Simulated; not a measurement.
# Pd4Sm4Pb2, r2SCAN +U: a self-consistent calculation at fixed positions

Program: an electronic-structure code (development build), plane waves with its own PAW datasets. The cell matches entry 1532873 of the Crystallography Open Database, at 1.018 times its volume per atom.

## Input

Lengths are in Å, energies in eV and positions fractional. Keys for the starting density, mixing and convergence are left out.

```yaml
crystal:
  lattice:
    - [7.855641, 0.0, 0.0]
    - [0.0, 7.855641, 0.0]
    - [0.0, 0.0, 3.780937]
  atoms:
    - { symbol: Pd, position: [0.3745, 0.8745, 0.0] }
    - { symbol: Pd, position: [0.1255, 0.3745, 0.0] }
    - { symbol: Pd, position: [0.6255, 0.1255, 0.0] }
    - { symbol: Pd, position: [0.8745, 0.6255, 0.0] }
    - { symbol: Sm, position: [0.176, 0.676, 0.5] }
    - { symbol: Sm, position: [0.324, 0.176, 0.5] }
    - { symbol: Sm, position: [0.824, 0.324, 0.5] }
    - { symbol: Sm, position: [0.676, 0.824, 0.5] }
    - { symbol: Pb, position: [0.0, 0.0, 0.0] }
    - { symbol: Pb, position: [0.5, 0.5, 0.0] }
kpoints:
  mp_grid: { grid: [3, 3, 5], shift: [0.0, 0.0, 0.0] }
magnetization:
  spin_polarized: false
scf:
  occupations: { method: fermi_dirac, width: 0.0152 }
hamiltonian:
  pseudopotentials: { kind: paw }
  xc: r2scan
  hubbard:
    projectors: all-electron-ortho-atomic
    sites:
      - { species: Pd, l: d, u: 2.18, j: 0.73 }
      - { species: Sm, l: f, u: 7.77, j: 0.86 }
basis:
  ecutwfc: 500
```

## Result

- Free energy: -84804.0228 eV per cell, -8480.4023 eV per atom (its zero depends on the PAW datasets)
- Energy extrapolated to zero smearing: -84804.0194 eV per cell
- Valence electrons: 164
- k-points at the start of the run: 23 (the crystal's symmetry wasn't imposed)
- Spin: not polarised

Electrons near each atom are the smooth valence density's integral over a sphere (radii in Å: Pd 1.40, Sm 1.40, Pb 1.40). The spheres may overlap, only waves up to 11 Å⁻¹ are summed, and the values aren't ionic charges.

| Atom | Electrons |
|---|---|
| Pd 1 | 17.43 |
| Pd 2 | 17.43 |
| Pd 3 | 17.43 |
| Pd 4 | 17.43 |
| Sm 5 | 13.90 |
| Sm 6 | 13.90 |
| Sm 7 | 13.90 |
| Sm 8 | 13.90 |
| Pb 9 | 12.10 |
| Pb 10 | 12.10 |

Eigenvalues of the Hubbard occupation matrices (for one spin):

- Pd 1 4d: 0.93 0.94 0.95 0.95 0.95
- Pd 2 4d: 0.93 0.94 0.95 0.95 0.95
- Pd 3 4d: 0.93 0.94 0.95 0.95 0.95
- Pd 4 4d: 0.93 0.94 0.95 0.95 0.95
- Sm 5 4f: 0.00 0.00 0.00 0.00 0.97 0.98 0.98
- Sm 6 4f: 0.00 0.00 0.00 0.00 0.97 0.98 0.98
- Sm 7 4f: 0.00 0.00 0.00 0.00 0.97 0.98 0.98
- Sm 8 4f: 0.00 0.00 0.00 0.00 0.97 0.98 0.98

Long-wave Fourier components of the smooth valence density, as its integral over the cell times exp(-iG·r), in electrons:

| h k l | d, Å | Re | Im |
|---|---|---|---|
| 1 1 0 | 5.555 | -19.0 | 0.00 |
| 1 -1 0 | 5.555 | -19.0 | 0.00 |
| 0 2 0 | 3.928 | -7.52 | 0.00 |
| 2 0 0 | 3.928 | -7.52 | 0.00 |
| 0 0 1 | 3.781 | 30.8 | 0.00 |
| 1 2 0 | 3.513 | 8.26 | 0.00 |
| 1 -2 0 | 3.513 | -8.26 | 0.00 |
| 2 1 0 | 3.513 | -8.26 | 0.00 |
| 2 -1 0 | 3.513 | 8.26 | 0.00 |
| 1 1 1 | 3.126 | -1.03 | 0.00 |
| 1 1 -1 | 3.126 | -1.03 | 0.00 |
| 1 -1 1 | 3.126 | -1.03 | 0.00 |
| 1 -1 -1 | 3.126 | -1.03 | 0.00 |
| 2 2 0 | 2.777 | 25.4 | 0.00 |

This state isn't known to be the ground state.
